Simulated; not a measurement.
# As2Ag5CdSe6, PBEsol: a self-consistent calculation at fixed positions

Program: an electronic-structure code (development build), plane waves with its own PAW datasets. The cell is a crystal's, with a point defect. It was generated, and needn't be a real material.

## Input

Lengths are in Å, energies in eV and positions fractional. Keys for the starting density, mixing and convergence are left out.

```yaml
crystal:
  lattice:
    - [5.609261, 3.26705, 2.924688]
    - [-5.67236, 3.222173, 3.096917]
    - [-0.070414, -6.535508, 3.06251]
  atoms:
    - { symbol: As, position: [0.001739, 0.019401, 0.989779] }
    - { symbol: As, position: [0.471746, 0.473412, 0.509916] }
    - { symbol: Ag, position: [0.445798, 0.247221, 0.914032] }
    - { symbol: Ag, position: [0.920077, 0.502335, 0.312347] }
    - { symbol: Ag, position: [0.260157, 0.902632, 0.483874] }
    - { symbol: Ag, position: [0.395488, 0.744124, 0.951992] }
    - { symbol: Cd, position: [0.790549, 0.97592, 0.437187] }
    - { symbol: Ag, position: [0.921158, 0.386671, 0.802682] }
    - { symbol: Se, position: [0.596346, 0.236032, 0.294448] }
    - { symbol: Se, position: [0.274235, 0.602217, 0.219058] }
    - { symbol: Se, position: [0.247878, 0.293167, 0.585276] }
    - { symbol: Se, position: [0.786697, 0.740561, 0.079296] }
    - { symbol: Se, position: [0.734732, 0.11464, 0.769378] }
    - { symbol: Se, position: [0.062806, 0.756529, 0.73743] }
kpoints:
  mp_grid: { grid: [3, 3, 3], shift: [0.5, 0.5, 0.5] }
magnetization:
  spin_polarized: false
scf:
  occupations: { method: fermi_dirac }
  lower_state_search: "off"
hamiltonian:
  pseudopotentials: { kind: paw }
  xc: pbesol
total_charge: 1
basis:
  ecutwfc: 420
```

## Result

- Free energy: -87974.1678 eV per cell, -6283.8691 eV per atom (its zero depends on the PAW datasets)
- Energy extrapolated to zero smearing: -87974.1636 eV per cell
- Valence electrons: 240
- k-points at the start of the run: 14
- Spin: not polarised

Electrons near each atom are the smooth valence density's integral over a sphere (radii in Å: As 1.40, Ag 1.40, Cd 1.40, Se 1.40). The spheres may overlap, only waves up to 11 Å⁻¹ are summed, and the values aren't ionic charges.

| Atom | Electrons |
|---|---|
| As 1 | 13.77 |
| As 2 | 14.16 |
| Ag 3 | 17.91 |
| Ag 4 | 17.93 |
| Ag 5 | 17.91 |
| Ag 6 | 17.99 |
| Cd 7 | 18.61 |
| Ag 8 | 18.40 |
| Se 9 | 14.94 |
| Se 10 | 14.90 |
| Se 11 | 15.29 |
| Se 12 | 14.86 |
| Se 13 | 15.63 |
| Se 14 | 14.94 |

Long-wave Fourier components of the smooth valence density, as its integral over the cell times exp(-iG·r), in electrons:

| h k l | d, Å | Re | Im |
|---|---|---|---|
| 0 1 0 | 6.711 | -2.21 | -2.57 |
| 0 0 1 | 6.689 | -3.92 | 8.45 |
| 1 0 0 | 6.561 | 5.36 | 0.36 |
| 1 0 -1 | 5.663 | -9.94 | -0.73 |
| 1 -1 0 | 5.639 | -16.5 | -4.32 |
| 0 1 -1 | 5.626 | -20.6 | -1.03 |
| 1 -1 -1 | 4.370 | 0.69 | 4.88 |
| 1 1 -1 | 4.287 | -5.42 | -15.1 |
| 1 -1 1 | 4.254 | -0.64 | 2.13 |
| 0 1 1 | 4.170 | 17.5 | 26.3 |
| 1 1 0 | 4.102 | 21.2 | 34.0 |
| 1 0 1 | 4.083 | 9.04 | 17.7 |
| 1 0 -2 | 3.454 | -10.1 | -20.4 |
| 1 -2 0 | 3.449 | 24.9 | 10.0 |

This state isn't known to be the ground state.
